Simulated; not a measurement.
# Au4Yb2Si4, PBE: a self-consistent calculation at fixed positions

Program: an electronic-structure code (development build), plane waves with its own PAW datasets. The cell matches entry 1510465 of the Crystallography Open Database, at 1.010 times its volume per atom.

## Input

Lengths are in Å, energies in eV and positions fractional. Keys for the starting density, mixing and convergence are left out.

```yaml
crystal:
  lattice:
    - [-4.30162116, 4.30162116, 10.08427634]
    - [2.15081058, -2.15081058, 5.04213817]
    - [2.15081058, 2.15081058, -5.04213817]
  atoms:
    - { symbol: Au, position: [0.375, 0.25, 0.5] }
    - { symbol: Au, position: [0.875, 0.25, 0.5] }
    - { symbol: Au, position: [0.125, 0.75, 0.5] }
    - { symbol: Au, position: [0.625, 0.75, 0.5] }
    - { symbol: Yb, position: [0.0, 0.0, 0.0] }
    - { symbol: Yb, position: [0.5, 0.0, 0.0] }
    - { symbol: Si, position: [0.1875, 0.375, 0.0] }
    - { symbol: Si, position: [0.6875, 0.375, 0.0] }
    - { symbol: Si, position: [0.3125, 0.625, 0.0] }
    - { symbol: Si, position: [0.8125, 0.625, 0.0] }
kpoints:
  mp_grid: { grid: [3, 5, 6], shift: [0.5, 0.5, 0.5] }
magnetization:
  spin_polarized: false
scf:
  occupations: { method: fermi_dirac }
hamiltonian:
  pseudopotentials: { kind: paw }
  xc: pbe
basis:
  ecutwfc: 420
```

## Result

- Free energy: -82735.2613 eV per cell, -8273.5261 eV per atom (its zero depends on the PAW datasets)
- Energy extrapolated to zero smearing: -82735.1317 eV per cell
- Valence electrons: 140
- k-points at the start of the run: 45
- Spin: not polarised

Electrons near each atom are the smooth valence density's integral over a sphere (radii in Å: Au 1.40, Yb 1.40, Si 1.40). The spheres may overlap, only waves up to 11 Å⁻¹ are summed, and the values aren't ionic charges.

| Atom | Electrons |
|---|---|
| Au 1 | 18.11 |
| Au 2 | 18.11 |
| Au 3 | 18.11 |
| Au 4 | 18.11 |
| Yb 5 | 21.98 |
| Yb 6 | 21.98 |
| Si 7 | 3.59 |
| Si 8 | 3.59 |
| Si 9 | 3.59 |
| Si 10 | 3.59 |

Long-wave Fourier components of the smooth valence density, as its integral over the cell times exp(-iG·r), in electrons:

| h k l | d, Å | Re | Im |
|---|---|---|---|
| 2 1 -1 | 5.042 | -22.2 | 0.00 |
| 0 1 0 | 3.957 | 32.2 | 0.00 |
| 0 1 -1 | 3.957 | 32.2 | 0.00 |
| 2 0 0 | 3.957 | 32.2 | 0.00 |
| 2 0 -1 | 3.957 | 32.2 | 0.00 |
| 0 0 1 | 3.042 | -9.91 | 0.00 |
| 2 -1 0 | 3.042 | -9.92 | 0.00 |
| 2 2 -2 | 2.649 | 32.2 | 0.00 |
| 2 2 -1 | 2.649 | 32.2 | 0.00 |
| 4 1 -2 | 2.649 | 32.2 | 0.00 |
| 4 1 -1 | 2.649 | 32.2 | 0.00 |
| 0 2 -1 | 2.604 | 70.6 | 0.00 |
| 2 1 0 | 2.604 | 70.6 | 0.00 |
| 2 1 -2 | 2.604 | 70.6 | 0.00 |

This state isn't known to be the ground state.
